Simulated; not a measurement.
# Ag2Ga2Se4, PBE: a self-consistent calculation at fixed positions

Program: an electronic-structure code (development build), plane waves with its own PAW datasets. The cell is disordered. It was generated, and needn't be a real material.

## Input

Lengths are in Å, energies in eV and positions fractional. Keys for the starting density, mixing and convergence are left out.

```yaml
crystal:
  lattice:
    - [5.869597, 1.4315, -0.352617]
    - [0.214913, 5.632613, -1.416167]
    - [-0.524258, 0.494982, 6.502472]
  atoms:
    - { symbol: Ag, position: [0.918848, 0.762568, 0.415742] }
    - { symbol: Ag, position: [0.428799, 0.333811, 0.596297] }
    - { symbol: Ga, position: [0.40786, 0.809632, 0.432586] }
    - { symbol: Ga, position: [0.934032, 0.373418, 0.718249] }
    - { symbol: Se, position: [0.829823, 0.935536, 0.883107] }
    - { symbol: Se, position: [0.344301, 0.125491, 0.980926] }
    - { symbol: Se, position: [0.584517, 0.585742, 0.025419] }
    - { symbol: Se, position: [0.977675, 0.217524, 0.264671] }
kpoints:
  mp_grid: { grid: [3, 3, 3], shift: [0.0, 0.5, 0.0] }
magnetization:
  spin_polarized: false
scf:
  occupations: { method: fermi_dirac, width: 0.0117 }
  lower_state_search: "off"
hamiltonian:
  pseudopotentials: { kind: paw }
  xc: pbe
basis:
  ecutwfc: 420
```

## Result

- Free energy: -44620.8380 eV per cell, -5577.6048 eV per atom (its zero depends on the PAW datasets)
- Energy extrapolated to zero smearing: -44620.8367 eV per cell
- Valence electrons: 128
- k-points at the start of the run: 14
- Spin: not polarised

Electrons near each atom are the smooth valence density's integral over a sphere (radii in Å: Ag 1.40, Ga 1.40, Se 1.40). The spheres may overlap, only waves up to 11 Å⁻¹ are summed, and the values aren't ionic charges.

| Atom | Electrons |
|---|---|
| Ag 1 | 17.80 |
| Ag 2 | 17.81 |
| Ga 3 | 11.54 |
| Ga 4 | 11.57 |
| Se 5 | 14.66 |
| Se 6 | 14.62 |
| Se 7 | 14.66 |
| Se 8 | 14.69 |

Long-wave Fourier components of the smooth valence density, as the integral over the cell of the density times exp(-iG·r), in electrons:

| h k l | d, Å | Re | Im |
|---|---|---|---|
| 0 0 1 | 6.428 | -3.78 | 2.50 |
| 1 0 0 | 5.795 | 1.12 | 9.12 |
| 0 1 0 | 5.521 | 2.72 | -6.31 |
| 1 1 0 | 4.661 | -7.84 | -4.13 |
| 0 1 -1 | 4.527 | -2.81 | -1.80 |
| 1 0 -1 | 4.471 | -6.53 | 17.0 |
| 1 0 1 | 4.154 | -11.2 | -1.66 |
| 1 1 -1 | 4.150 | 15.7 | -9.39 |
| 0 1 1 | 3.916 | 21.7 | -12.4 |
| 1 -1 0 | 3.555 | 26.8 | -2.61 |
| 1 1 1 | 3.484 | -19.2 | -20.5 |
| 0 0 2 | 3.214 | 20.4 | 14.9 |
| 1 -1 1 | 3.177 | 18.4 | 3.95 |
| 1 -1 -1 | 3.049 | 7.61 | 2.24 |

This state isn't known to be the ground state.
